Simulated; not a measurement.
# Dy2S4Rb2, PBE +U: a self-consistent calculation at fixed positions

Program: an electronic-structure code (development build), plane waves with its own PAW datasets. The cell is a known structure type with other elements put in, at an estimated volume. It was generated, and needn't be a real material.

## Input

Lengths are in Å, energies in eV and positions fractional. Keys for the starting density, mixing and convergence are left out.

```yaml
crystal:
  lattice:
    - [2.13629599, 3.7001768, 0.0]
    - [-4.27258996, 4.93356907, 7.60168149]
    - [2.13629599, 1.23339227, 7.60168149]
  atoms:
    - { symbol: Dy, position: [0.25, 0.25, 0.25], spin: 5.0 }
    - { symbol: Dy, position: [0.75, 0.75, 0.75], spin: -5.0 }
    - { symbol: S, position: [0.14945, 0.61685, 0.08425] }
    - { symbol: S, position: [0.64945, 0.11685, 0.58425] }
    - { symbol: S, position: [0.35055, 0.88315, 0.41575] }
    - { symbol: S, position: [0.85055, 0.38315, 0.91575] }
    - { symbol: Rb, position: [0.0, 0.0, 0.0] }
    - { symbol: Rb, position: [0.5, 0.5, 0.5] }
kpoints:
  mp_grid: { grid: [5, 3, 3], shift: [0.5, 0.0, 0.0] }
magnetization:
  spin_polarized: true
scf:
  occupations: { method: fermi_dirac }
hamiltonian:
  pseudopotentials: { kind: paw }
  xc: pbe
  hubbard:
    projectors: all-electron-ortho-atomic
    sites:
      - { species: Dy, l: f, u_eff: 4.03 }
      - { species: S, l: p, u_eff: 0.0 }
    v: [{ species: [Dy, S], l: [f, p], v: 1.01, r_cut: 3.482 }]
basis:
  ecutwfc: 420
```

## Result

- Free energy: -31367.1181 eV per cell, -3920.8898 eV per atom (its zero depends on the PAW datasets)
- Energy extrapolated to zero smearing: -31367.1180 eV per cell
- Valence electrons: 82
- k-points at the start of the run: 23
- Spin: collinear
- Total spin moment of the cell: about 0.0 μB

Electrons near each atom are the smooth valence density's integral over a sphere (radii in Å: Dy 1.40, S 1.32, Rb 1.40). The spheres may overlap, only waves up to 11 Å⁻¹ are summed, and the values aren't ionic charges. The spin moments are the program's own, from other spheres that don't overlap.

| Atom | Electrons | Spin moment, μB |
|---|---|---|
| Dy 1 | 17.55 | 4.90 |
| Dy 2 | 17.55 | -4.90 |
| S 3 | 5.30 | 0.00 |
| S 4 | 5.30 | 0.00 |
| S 5 | 5.30 | 0.00 |
| S 6 | 5.30 | 0.00 |
| Rb 7 | 7.46 | 0.00 |
| Rb 8 | 7.46 | 0.00 |

Long-wave Fourier components of the smooth valence density, as its integral over the cell times exp(-iG·r), in electrons:

| h k l | d, Å | Re | Im |
|---|---|---|---|
| 0 1 1 | 7.602 | -27.4 | 0.00 |
| 0 2 2 | 3.801 | 27.2 | 0.00 |
| 1 1 0 | 3.652 | -16.2 | 0.00 |
| 1 0 1 | 3.652 | -16.2 | 0.00 |
| 0 2 0 | 3.652 | -16.2 | 0.00 |
| 1 2 1 | 3.519 | 24.2 | 0.00 |
| 1 -1 0 | 3.519 | 24.2 | 0.00 |
| 0 1 -1 | 3.519 | 24.2 | 0.00 |
| 1 0 -1 | 3.104 | 44.8 | 0.00 |
| 1 1 2 | 3.104 | 44.8 | 0.00 |
| 0 3 1 | 3.104 | 44.8 | 0.00 |
| 1 3 2 | 2.873 | -11.5 | 0.00 |
| 1 -2 -1 | 2.873 | -11.5 | 0.00 |
| 0 0 2 | 2.873 | -11.5 | 0.00 |

This state isn't known to be the ground state. An open f shell has many self-consistent states, and a run often ends in a higher one.
